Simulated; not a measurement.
# Ce4Pd4In4, PBE: a self-consistent calculation at fixed positions

Program: an electronic-structure code (development build), plane waves with its own PAW datasets. The cell is a known structure type with other elements put in, then strained and with its atoms displaced. It was generated, and needn't be a real material.

## Input

Lengths are in Å, energies in eV and positions fractional. Keys for the starting density, mixing and convergence are left out.

```yaml
crystal:
  lattice:
    - [7.258557, 0.016607, -0.003783]
    - [0.017553, 7.736827, 0.03749]
    - [-0.002362, 0.022144, 4.566763]
  atoms:
    - { symbol: Ce, position: [0.47247, 0.201171, 0.790292] }
    - { symbol: Ce, position: [0.523808, 0.784792, 0.252847] }
    - { symbol: Ce, position: [0.022976, 0.697774, 0.255597] }
    - { symbol: Ce, position: [0.989676, 0.277971, 0.698787] }
    - { symbol: Pd, position: [0.704553, 0.595112, 0.747239] }
    - { symbol: Pd, position: [0.301242, 0.410582, 0.302003] }
    - { symbol: Pd, position: [0.800691, 0.078962, 0.275299] }
    - { symbol: Pd, position: [0.214, 0.892865, 0.76883] }
    - { symbol: In, position: [0.800985, 0.90953, 0.741518] }
    - { symbol: In, position: [0.18146, 0.087108, 0.244564] }
    - { symbol: In, position: [0.674022, 0.424738, 0.253332] }
    - { symbol: In, position: [0.305332, 0.578538, 0.746093] }
kpoints:
  mp_grid: { grid: [3, 3, 4], shift: [0.5, 0.5, 0.5] }
magnetization:
  spin_polarized: false
scf:
  occupations: { method: gaussian, width: 0.043 }
  lower_state_search: "off"
hamiltonian:
  pseudopotentials: { kind: paw }
  xc: pbe
basis:
  ecutwfc: 420
```

## Result

- Free energy: -76590.7187 eV per cell, -6382.5599 eV per atom (its zero depends on the PAW datasets)
- Energy extrapolated to zero smearing: -76590.7044 eV per cell
- Valence electrons: 172
- k-points at the start of the run: 18
- Spin: not polarised

Electrons near each atom are the smooth valence density's integral over a sphere (radii in Å: Ce 1.40, Pd 1.40, In 1.40). The spheres may overlap, only waves up to 11 Å⁻¹ are summed, and the values aren't ionic charges.

| Atom | Electrons |
|---|---|
| Ce 1 | 9.38 |
| Ce 2 | 9.41 |
| Ce 3 | 9.37 |
| Ce 4 | 9.41 |
| Pd 5 | 17.49 |
| Pd 6 | 17.56 |
| Pd 7 | 17.47 |
| Pd 8 | 17.45 |
| In 9 | 11.83 |
| In 10 | 11.79 |
| In 11 | 11.78 |
| In 12 | 11.89 |

Long-wave Fourier components of the smooth valence density, as its integral over the cell times exp(-iG·r), in electrons:

| h k l | d, Å | Re | Im |
|---|---|---|---|
| 0 1 0 | 7.737 | -0.84 | 3.25 |
| 1 0 0 | 7.258 | -1.67 | -1.39 |
| 1 1 0 | 5.306 | 18.3 | 1.47 |
| 1 -1 0 | 5.281 | 22.6 | 2.68 |
| 0 0 1 | 4.567 | -7.19 | 0.21 |
| 0 1 1 | 3.949 | -18.9 | 3.93 |
| 0 1 -1 | 3.916 | 27.8 | 4.13 |
| 0 2 0 | 3.868 | 17.5 | -1.31 |
| 1 0 -1 | 3.867 | -3.66 | 0.02 |
| 1 0 1 | 3.863 | -1.37 | -1.64 |
| 2 0 0 | 3.629 | -45.9 | -0.78 |
| 1 1 1 | 3.471 | 14.5 | -6.06 |
| 1 -1 -1 | 3.467 | -17.3 | -5.93 |
| 1 1 -1 | 3.451 | -14.2 | -1.95 |

This state isn't known to be the ground state.
